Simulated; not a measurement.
# Al10Au2, PBE with spin-orbit coupling: a self-consistent calculation at fixed positions

Program: an electronic-structure code (development build), plane waves with its own PAW datasets. The cell is a known structure type with other elements put in, at an estimated volume. It was generated, and needn't be a real material.

## Input

Lengths are in Å, energies in eV and positions fractional. Keys for the starting density, mixing and convergence are left out.

```yaml
crystal:
  lattice:
    - [2.475639, 4.287931, 0.0]
    - [-2.475639, 4.287931, 0.0]
    - [0.0, -2.858621, 8.743822]
  atoms:
    - { symbol: Al, position: [0.583, 0.917, 0.75] }
    - { symbol: Al, position: [0.25, 0.583, 0.75] }
    - { symbol: Al, position: [0.917, 0.25, 0.75] }
    - { symbol: Al, position: [0.417, 0.083, 0.25] }
    - { symbol: Al, position: [0.75, 0.417, 0.25] }
    - { symbol: Al, position: [0.083, 0.75, 0.25] }
    - { symbol: Au, position: [0.0, 0.0, 0.0] }
    - { symbol: Au, position: [0.5, 0.5, 0.5] }
    - { symbol: Al, position: [0.167, 0.167, 0.501] }
    - { symbol: Al, position: [0.333, 0.333, 0.999] }
    - { symbol: Al, position: [0.833, 0.833, 0.499] }
    - { symbol: Al, position: [0.667, 0.667, 0.001] }
kpoints:
  mp_grid: { grid: [4, 4, 2], shift: [0.0, 0.0, 0.0] }
magnetization:
  noncollinear: true
  spin_orbit: true
scf:
  occupations: { method: gaussian, width: 0.0129 }
hamiltonian:
  pseudopotentials: { kind: paw_fr }
  xc: pbe
basis:
  ecutwfc: 420
```

## Result

- Free energy: -31748.3038 eV per cell, -2645.6920 eV per atom (its zero depends on the PAW datasets)
- Energy extrapolated to zero smearing: -31748.3033 eV per cell
- Valence electrons: 68
- k-points at the start of the run: 14
- Spin: spinor wavefunctions, with every site's spin moment under 0.01 μB

Electrons near each atom are the smooth valence density's integral over a sphere (radii in Å: Al 1.40, Au 1.40). The spheres may overlap, only waves up to 11 Å⁻¹ are summed, and the values aren't ionic charges.

| Atom | Electrons |
|---|---|
| Al 1 | 2.26 |
| Al 2 | 2.27 |
| Al 3 | 2.27 |
| Al 4 | 2.26 |
| Al 5 | 2.27 |
| Al 6 | 2.27 |
| Au 7 | 18.07 |
| Au 8 | 18.07 |
| Al 9 | 2.24 |
| Al 10 | 2.24 |
| Al 11 | 2.24 |
| Al 12 | 2.24 |

Long-wave Fourier components of the smooth valence density, as its integral over the cell times exp(-iG·r), in electrons:

| h k l | d, Å | Re | Im |
|---|---|---|---|
| 0 0 2 | 4.372 | 26.9 | 0.00 |
| 0 1 -1 | 4.076 | 26.2 | 0.00 |
| 1 1 0 | 4.076 | 26.3 | 0.00 |
| 1 0 -1 | 4.076 | 26.2 | 0.00 |
| 0 1 1 | 3.589 | 25.0 | 0.00 |
| 1 1 -2 | 3.589 | 25.0 | 0.00 |
| 1 0 1 | 3.589 | 25.0 | 0.00 |
| 0 1 -3 | 2.605 | 20.0 | 0.00 |
| 1 0 -3 | 2.605 | 20.0 | 0.00 |
| 1 1 2 | 2.605 | 20.0 | 0.00 |
| 1 2 -1 | 2.476 | 19.3 | 0.00 |
| 1 -1 0 | 2.476 | 19.3 | 0.00 |
| 2 1 -1 | 2.476 | 19.3 | 0.00 |
| 1 2 0 | 2.382 | -0.20 | 0.00 |

This state isn't known to be the ground state.
